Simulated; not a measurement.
# Sn5Mn5Co10, PBE: a self-consistent calculation at fixed positions

Program: an electronic-structure code (development build), plane waves with its own PAW datasets. The cell is a slab in vacuum. It was generated, and needn't be a real material.

## Input

Lengths are in Å, energies in eV and positions fractional. Keys for the starting density, mixing and convergence are left out.

```yaml
crystal:
  lattice:
    - [4.1815, 0.0, 0.0]
    - [2.194038, 3.637379, 0.0]
    - [0.0, 0.0, 25.986005]
  atoms:
    - { symbol: Sn, position: [0.76452, 0.786454, 0.122268] }
    - { symbol: Sn, position: [0.086658, 0.167097, 0.245917] }
    - { symbol: Sn, position: [0.482053, 0.464967, 0.376384] }
    - { symbol: Sn, position: [0.782213, 0.798047, 0.512962] }
    - { symbol: Sn, position: [0.124511, 0.139855, 0.654678] }
    - { symbol: Mn, position: [0.079162, 0.141065, 0.045814] }
    - { symbol: Mn, position: [0.488953, 0.456991, 0.173577] }
    - { symbol: Mn, position: [0.780455, 0.879066, 0.317002] }
    - { symbol: Mn, position: [0.129173, 0.150223, 0.444478] }
    - { symbol: Mn, position: [0.468137, 0.494922, 0.585856] }
    - { symbol: Co, position: [0.460518, 0.5162, 0.092649] }
    - { symbol: Co, position: [0.746569, 0.765698, 0.222424] }
    - { symbol: Co, position: [0.100618, 0.192318, 0.351113] }
    - { symbol: Co, position: [0.474949, 0.463267, 0.48226] }
    - { symbol: Co, position: [0.781847, 0.813771, 0.612737] }
    - { symbol: Co, position: [0.787206, 0.81709, 0.02055] }
    - { symbol: Co, position: [0.111362, 0.122247, 0.157462] }
    - { symbol: Co, position: [0.479781, 0.493616, 0.291502] }
    - { symbol: Co, position: [0.799493, 0.824637, 0.417915] }
    - { symbol: Co, position: [0.097497, 0.186676, 0.540978] }
kpoints:
  mp_grid: { grid: [5, 5, 1], shift: [0.5, 0.5, 0.0] }
magnetization:
  spin_polarized: false
scf:
  occupations: { method: fermi_dirac }
  lower_state_search: "off"
hamiltonian:
  pseudopotentials: { kind: paw }
  xc: pbe
basis:
  ecutwfc: 420
```

## Result

- Free energy: -100864.1100 eV per cell, -5043.2055 eV per atom (its zero depends on the PAW datasets)
- Energy extrapolated to zero smearing: -100863.2517 eV per cell
- Valence electrons: 315
- k-points at the start of the run: 13
- Spin: not polarised

Electrons near each atom are the smooth valence density's integral over a sphere (radii in Å: Sn 1.40, Mn 1.40, Co 1.39). The spheres may overlap, only waves up to 11 Å⁻¹ are summed, and the values aren't ionic charges.

| Atom | Electrons |
|---|---|
| Sn 1 | 12.81 |
| Sn 2 | 12.77 |
| Sn 3 | 12.89 |
| Sn 4 | 12.79 |
| Sn 5 | 12.22 |
| Mn 6 | 14.29 |
| Mn 7 | 15.02 |
| Mn 8 | 14.80 |
| Mn 9 | 14.75 |
| Mn 10 | 14.48 |
| Co 11 | 17.15 |
| Co 12 | 17.08 |
| Co 13 | 17.09 |
| Co 14 | 16.88 |
| Co 15 | 16.76 |
| Co 16 | 16.32 |
| Co 17 | 17.22 |
| Co 18 | 17.15 |
| Co 19 | 16.93 |
| Co 20 | 16.89 |

Long-wave Fourier components of the smooth valence density, as its integral over the cell times exp(-iG·r), in electrons:

| h k l | d, Å | Re | Im |
|---|---|---|---|
| 0 0 1 | 25.986 | -65.0 | -116 |
| 0 0 2 | 12.993 | 30.8 | -51.0 |
| 0 0 3 | 8.662 | -2.37 | -3.87 |
| 0 0 4 | 6.497 | -16.6 | -23.9 |
| 0 0 5 | 5.197 | 10.4 | -10.9 |
| 0 0 6 | 4.331 | 13.5 | 2.60 |
| 0 0 7 | 3.712 | 0.24 | -27.5 |
| 1 1 0 | 3.670 | -4.38 | -18.9 |
| 0 1 0 | 3.637 | 3.92 | 0.62 |
| 1 1 1 | 3.633 | -4.09 | -8.75 |
| 1 1 -1 | 3.633 | 10.0 | 7.07 |
| 0 1 1 | 3.602 | 1.72 | 19.5 |
| 0 1 -1 | 3.602 | 4.38 | 5.20 |
| 1 0 0 | 3.581 | 7.55 | 21.8 |

This state isn't known to be the ground state.
